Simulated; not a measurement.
# K2Pb2Au2, PBE0: a self-consistent calculation at fixed positions

Program: an electronic-structure code (development build), plane waves with its own PAW datasets. The cell is a known structure type with other elements put in, then strained and with its atoms displaced. It was generated, and needn't be a real material.

## Input

Lengths are in Å, energies in eV and positions fractional. Keys for the starting density, mixing and convergence are left out.

```yaml
crystal:
  lattice:
    - [3.337473, 4.220069, -0.046402]
    - [3.253891, -4.153114, 0.053329]
    - [-0.007116, 0.082077, -6.811809]
  atoms:
    - { symbol: K, position: [0.373222, 0.633516, 0.735994] }
    - { symbol: K, position: [0.645671, 0.338621, 0.257036] }
    - { symbol: Pb, position: [0.812206, 0.251201, 0.73184] }
    - { symbol: Pb, position: [0.23274, 0.77331, 0.252354] }
    - { symbol: Au, position: [0.010713, 0.999774, 0.994955] }
    - { symbol: Au, position: [0.000184, 0.977037, 0.521519] }
kpoints:
  mp_grid: { grid: [2, 2, 2], shift: [0, 0, 0] }
magnetization:
  spin_polarized: false
scf:
  occupations: { method: fermi_dirac }
hamiltonian:
  pseudopotentials: { kind: paw }
  xc: pbe0
basis:
  ecutwfc: 420
```

## Result

The hybrid ran on the mesh above. Its free energy and density were then corrected to a 4×4×3 mesh, by adding the change that a PBE run showed between the two meshes.

- Free energy: -53189.2170 eV per cell, -8864.8695 eV per atom (its zero depends on the PAW datasets)
- Valence electrons: 84
- k-points at the start of the run: 8
- Spin: not polarised

Electrons near each atom are the smooth valence density's integral over a sphere (radii in Å: K 1.40, Pb 1.40, Au 1.40). The spheres may overlap, only waves up to 11 Å⁻¹ are summed, and the values aren't ionic charges.

| Atom | Electrons |
|---|---|
| K 1 | 7.86 |
| K 2 | 7.85 |
| Pb 3 | 12.26 |
| Pb 4 | 12.16 |
| Au 5 | 17.90 |
| Au 6 | 18.06 |

Long-wave Fourier components of the smooth valence density, as its integral over the cell times exp(-iG·r), in electrons:

| h k l | d, Å | Re | Im |
|---|---|---|---|
| 0 0 1 | 6.810 | -2.42 | 2.79 |
| 1 0 0 | 5.229 | 28.3 | -1.30 |
| 0 1 0 | 5.128 | 24.9 | 1.48 |
| 1 -1 0 | 4.185 | 7.96 | -1.57 |
| 1 0 1 | 4.174 | -8.99 | 2.83 |
| 0 1 -1 | 4.130 | -8.23 | -1.26 |
| 1 0 -1 | 4.122 | 9.33 | -6.17 |
| 0 1 1 | 4.064 | 9.73 | -1.26 |
| 1 -1 1 | 3.604 | -14.8 | 4.69 |
| 1 -1 -1 | 3.528 | 17.3 | -3.85 |
| 0 0 2 | 3.405 | -1.98 | -4.79 |
| 1 1 0 | 3.295 | 51.9 | -2.31 |
| 1 1 -1 | 2.969 | -4.47 | -3.41 |
| 1 1 1 | 2.963 | 1.74 | -0.74 |

This state isn't known to be the ground state.
